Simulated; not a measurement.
# V2F4, r2SCAN: a self-consistent calculation at fixed positions

Program: an electronic-structure code (development build), plane waves with its own PAW datasets. The cell is a known structure type with other elements put in, at an estimated volume. It was generated, and needn't be a real material.

## Input

Lengths are in Å, energies in eV and positions fractional. Keys for the starting density, mixing and convergence are left out.

```yaml
crystal:
  lattice:
    - [5.01255194, 0.0, 0.0]
    - [0.0, 5.01255194, 0.0]
    - [0.0, 0.0, 3.29500943]
  atoms:
    - { symbol: V, position: [0.0, 0.0, 0.0], spin: 3.0 }
    - { symbol: V, position: [0.5, 0.5, 0.5], spin: 3.0 }
    - { symbol: F, position: [0.304, 0.304, 0.0] }
    - { symbol: F, position: [0.696, 0.696, 0.0] }
    - { symbol: F, position: [0.804, 0.196, 0.5] }
    - { symbol: F, position: [0.196, 0.804, 0.5] }
kpoints:
  mp_grid: { grid: [4, 4, 6], shift: [0.0, 0.0, 0.0] }
magnetization:
  spin_polarized: true
scf:
  occupations: { method: fermi_dirac }
hamiltonian:
  pseudopotentials: { kind: paw }
  xc: r2scan
basis:
  ecutwfc: 500
```

## Result

- Free energy: -9079.5183 eV per cell, -1513.2531 eV per atom (its zero depends on the PAW datasets)
- Energy extrapolated to zero smearing: -9079.5183 eV per cell
- Valence electrons: 54
- k-points at the start of the run: 24
- Spin: collinear
- Total spin moment of the cell: about 6.0 μB

Electrons near each atom are the smooth valence density's integral over a sphere (radii in Å: V 1.40, F 0.96). The spheres may overlap, only waves up to 11 Å⁻¹ are summed, and the values aren't ionic charges. The spin moments are the program's own, from other spheres that don't overlap.

| Atom | Electrons | Spin moment, μB |
|---|---|---|
| V 1 | 11.93 | 2.35 |
| V 2 | 11.93 | 2.35 |
| F 3 | 6.75 | 0.03 |
| F 4 | 6.75 | 0.03 |
| F 5 | 6.75 | 0.03 |
| F 6 | 6.75 | 0.03 |

Long-wave Fourier components of the smooth valence density, as its integral over the cell times exp(-iG·r), in electrons:

| h k l | d, Å | Re | Im |
|---|---|---|---|
| 1 1 0 | 3.544 | 21.0 | 0.00 |
| 1 -1 0 | 3.544 | 21.0 | 0.00 |
| 0 1 1 | 2.753 | 8.80 | 0.00 |
| 0 1 -1 | 2.753 | 8.80 | 0.00 |
| 1 0 1 | 2.753 | 8.80 | 0.00 |
| 1 0 -1 | 2.753 | 8.80 | 0.00 |
| 0 2 0 | 2.506 | -0.58 | 0.00 |
| 2 0 0 | 2.506 | -0.58 | 0.00 |
| 1 1 1 | 2.413 | -17.0 | 0.00 |
| 1 1 -1 | 2.413 | -17.0 | 0.00 |
| 1 -1 1 | 2.413 | 17.0 | 0.00 |
| 1 -1 -1 | 2.413 | 17.0 | 0.00 |
| 1 2 0 | 2.242 | 10.6 | 0.00 |
| 1 -2 0 | 2.242 | -10.6 | 0.00 |

This state isn't known to be the ground state.
